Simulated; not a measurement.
# Bi2TeEuO4, r2SCAN: a self-consistent calculation at fixed positions

Program: an electronic-structure code (development build), plane waves with its own PAW datasets. The cell is a known structure type with other elements put in, at an estimated volume. It was generated, and needn't be a real material.

## Input

Lengths are in Å, energies in eV and positions fractional. Keys for the starting density, mixing and convergence are left out.

```yaml
crystal:
  lattice:
    - [3.85559428, 0.0, 0.0]
    - [0.0, 3.85559428, 0.0]
    - [0.0, 0.0, 9.438847]
  atoms:
    - { symbol: Bi, position: [0.5, 0.5, 0.7409] }
    - { symbol: Bi, position: [0.5, 0.5, 0.2591] }
    - { symbol: Te, position: [0.0, 0.0, 0.5] }
    - { symbol: Eu, position: [0.0, 0.0, 0.0], spin: 7.0 }
    - { symbol: O, position: [0.5, 0.0, 0.857] }
    - { symbol: O, position: [0.0, 0.5, 0.857] }
    - { symbol: O, position: [0.5, 0.0, 0.143] }
    - { symbol: O, position: [0.0, 0.5, 0.143] }
kpoints:
  mp_grid: { grid: [5, 5, 2], shift: [0.5, 0.5, 0.5] }
magnetization:
  spin_polarized: true
scf:
  occupations: { method: fermi_dirac }
  lower_state_search: "off"
hamiltonian:
  pseudopotentials: { kind: paw }
  xc: r2scan
basis:
  ecutwfc: 500
```

## Result

- Free energy: -42874.5403 eV per cell, -5359.3175 eV per atom (its zero depends on the PAW datasets)
- Energy extrapolated to zero smearing: -42874.5076 eV per cell
- Valence electrons: 87
- k-points at the start of the run: 6
- Spin: collinear
- Total spin moment of the cell: about 5.9 μB

Electrons near each atom are the smooth valence density's integral over a sphere (radii in Å: Bi 1.40, Te 1.40, Eu 1.40, O 0.95). The spheres may overlap, only waves up to 11 Å⁻¹ are summed, and the values aren't ionic charges. The spin moments are the program's own, from other spheres that don't overlap.

| Atom | Electrons | Spin moment, μB |
|---|---|---|
| Bi 1 | 12.76 | 0.00 |
| Bi 2 | 12.76 | 0.00 |
| Te 3 | 14.02 | -0.03 |
| Eu 4 | 14.84 | 5.94 |
| O 5 | 5.75 | -0.04 |
| O 6 | 5.75 | -0.04 |
| O 7 | 5.75 | -0.04 |
| O 8 | 5.75 | -0.04 |

Long-wave Fourier components of the smooth valence density, as its integral over the cell times exp(-iG·r), in electrons:

| h k l | d, Å | Re | Im |
|---|---|---|---|
| 0 0 1 | 9.439 | 13.8 | 0.00 |
| 0 0 2 | 4.719 | -1.32 | 0.00 |
| 0 1 0 | 3.856 | 3.55 | 0.00 |
| 1 0 0 | 3.856 | 3.55 | 0.00 |
| 0 1 1 | 3.569 | 1.47 | 0.00 |
| 0 1 -1 | 3.569 | 1.47 | 0.00 |
| 1 0 1 | 3.569 | 1.47 | 0.00 |
| 1 0 -1 | 3.569 | 1.47 | 0.00 |
| 0 0 3 | 3.146 | -13.6 | 0.00 |
| 0 1 2 | 2.986 | 34.4 | 0.00 |
| 0 1 -2 | 2.986 | 34.4 | 0.00 |
| 1 0 2 | 2.986 | 34.4 | 0.00 |
| 1 0 -2 | 2.986 | 34.4 | 0.00 |
| 1 1 0 | 2.726 | 14.4 | 0.00 |

This state isn't known to be the ground state.
